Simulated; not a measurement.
# Ti2Se2, r2SCANh: a self-consistent calculation at fixed positions

Program: an electronic-structure code (development build), plane waves with its own PAW datasets. The cell is strained, with displaced atoms. It was generated, and needn't be a real material.

## Input

Lengths are in Å, energies in eV and positions fractional. Keys for the starting density, mixing and convergence are left out.

```yaml
crystal:
  lattice:
    - [3.570351, -0.046254, -0.023416]
    - [-1.825232, 3.15659, -0.037663]
    - [-0.040928, -0.099645, 6.354737]
  atoms:
    - { symbol: Ti, position: [0.993186, 0.002776, 0.009064] }
    - { symbol: Ti, position: [0.989844, 0.001315, 0.494123] }
    - { symbol: Se, position: [0.347345, 0.685821, 0.253418] }
    - { symbol: Se, position: [0.635745, 0.306377, 0.753703] }
kpoints:
  mp_grid: { grid: [4, 4, 2], shift: [0, 0, 0] }
magnetization:
  spin_polarized: false
scf:
  occupations: { method: fermi_dirac }
hamiltonian:
  pseudopotentials: { kind: paw }
  xc: r2scanh
basis:
  ecutwfc: 500
```

## Result

The hybrid ran on the mesh above. Its free energy and density were then corrected to a 6×6×3 mesh, by adding the change that an r2SCAN run showed between the two meshes.

- Free energy: -15967.6953 eV per cell, -3991.9238 eV per atom (its zero depends on the PAW datasets)
- Valence electrons: 56
- k-points at the start of the run: 20
- Spin: not polarised

Electrons near each atom are the smooth valence density's integral over a sphere (radii in Å: Ti 1.40, Se 1.40). The spheres may overlap, only waves up to 11 Å⁻¹ are summed, and the values aren't ionic charges.

| Atom | Electrons |
|---|---|
| Ti 1 | 10.92 |
| Ti 2 | 10.95 |
| Se 3 | 15.42 |
| Se 4 | 15.34 |

Long-wave Fourier components of the smooth valence density, as its integral over the cell times exp(-iG·r), in electrons:

| h k l | d, Å | Re | Im |
|---|---|---|---|
| 0 0 1 | 6.352 | 0.02 | -0.99 |
| 0 0 2 | 3.176 | -7.56 | 0.72 |
| 1 -1 0 | 3.136 | 3.76 | 0.68 |
| 0 1 0 | 3.131 | 6.79 | -0.40 |
| 1 0 0 | 3.067 | 1.14 | 0.07 |
| 0 1 -1 | 2.845 | -19.5 | -0.31 |
| 1 -1 1 | 2.817 | 18.1 | -0.64 |
| 1 -1 -1 | 2.808 | -18.0 | -0.33 |
| 1 0 -1 | 2.792 | 16.2 | 1.74 |
| 0 1 1 | 2.774 | 19.2 | -0.68 |
| 1 0 1 | 2.733 | -16.0 | -1.29 |
| 0 1 -2 | 2.266 | 17.6 | 0.52 |
| 1 0 -2 | 2.237 | 21.5 | 1.85 |
| 1 -1 2 | 2.236 | 19.6 | 0.36 |

This state isn't known to be the ground state.
